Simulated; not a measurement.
# Se4As4I4, r2SCAN: a self-consistent calculation at fixed positions

Program: an electronic-structure code (development build), plane waves with its own PAW datasets. The cell is a crystal's, with a point defect. It was generated, and needn't be a real material.

## Input

Lengths are in Å, energies in eV and positions fractional. Keys for the starting density, mixing and convergence are left out.

```yaml
crystal:
  lattice:
    - [9.071143, -0.092324, 0.139516]
    - [-0.043755, 4.117572, -0.018712]
    - [-0.523129, -0.036674, 9.706088]
  atoms:
    - { symbol: Se, position: [0.096161, 0.035956, 0.164982] }
    - { symbol: As, position: [0.40459, 0.550382, 0.316305] }
    - { symbol: Se, position: [0.912043, 0.955912, 0.813399] }
    - { symbol: Se, position: [0.59618, 0.488776, 0.669614] }
    - { symbol: I, position: [0.254302, 0.477311, 0.913792] }
    - { symbol: I, position: [0.226987, 0.992994, 0.566135] }
    - { symbol: I, position: [0.739822, 0.49543, 0.076729] }
    - { symbol: I, position: [0.776935, 0.990012, 0.433637] }
    - { symbol: Se, position: [0.351659, 0.146378, 0.147707] }
    - { symbol: As, position: [0.151277, 0.671802, 0.365108] }
    - { symbol: As, position: [0.650372, 0.843664, 0.879881] }
    - { symbol: As, position: [0.877871, 0.375127, 0.629962] }
kpoints:
  mp_grid: { grid: [2, 5, 2], shift: [0.0, 0.5, 0.0] }
magnetization:
  spin_polarized: false
scf:
  occupations: { method: methfessel_paxton, width: 0.0415 }
  lower_state_search: "off"
hamiltonian:
  pseudopotentials: { kind: paw }
  xc: r2scan
basis:
  ecutwfc: 500
```

## Result

- Free energy: -71482.5633 eV per cell, -5956.8803 eV per atom (its zero depends on the PAW datasets)
- Energy extrapolated to zero smearing: -71482.5633 eV per cell
- Valence electrons: 192
- k-points at the start of the run: 12
- Spin: not polarised

Electrons near each atom are the smooth valence density's integral over a sphere (radii in Å: Se 1.40, As 1.40, I 1.40). The spheres may overlap, only waves up to 11 Å⁻¹ are summed, and the values aren't ionic charges.

| Atom | Electrons |
|---|---|
| Se 1 | 14.95 |
| As 2 | 13.99 |
| Se 3 | 14.94 |
| Se 4 | 14.87 |
| I 5 | 15.05 |
| I 6 | 15.13 |
| I 7 | 15.11 |
| I 8 | 15.09 |
| Se 9 | 14.99 |
| As 10 | 14.09 |
| As 11 | 13.86 |
| As 12 | 13.79 |

Long-wave Fourier components of the smooth valence density, as the integral over the cell of the density times exp(-iG·r), in electrons:

| h k l | d, Å | Re | Im |
|---|---|---|---|
| 0 0 1 | 9.713 | -0.51 | -0.63 |
| 1 0 0 | 9.064 | 5.82 | -2.50 |
| 1 0 -1 | 6.758 | 26.7 | -3.50 |
| 1 0 1 | 6.503 | -40.5 | 3.62 |
| 0 0 2 | 4.856 | -4.47 | -3.77 |
| 2 0 0 | 4.532 | -42.5 | -0.29 |
| 1 0 -2 | 4.351 | 0.45 | 5.20 |
| 1 0 2 | 4.213 | 3.42 | 4.44 |
| 2 0 -1 | 4.169 | -4.24 | -7.49 |
| 0 1 0 | 4.117 | 1.09 | 4.40 |
| 2 0 1 | 4.048 | 0.18 | 1.06 |
| 0 1 -1 | 3.802 | -2.08 | -0.01 |
| 0 1 1 | 3.779 | -5.10 | -8.35 |
| 1 -1 0 | 3.779 | 30.8 | -2.58 |

This state isn't known to be the ground state.
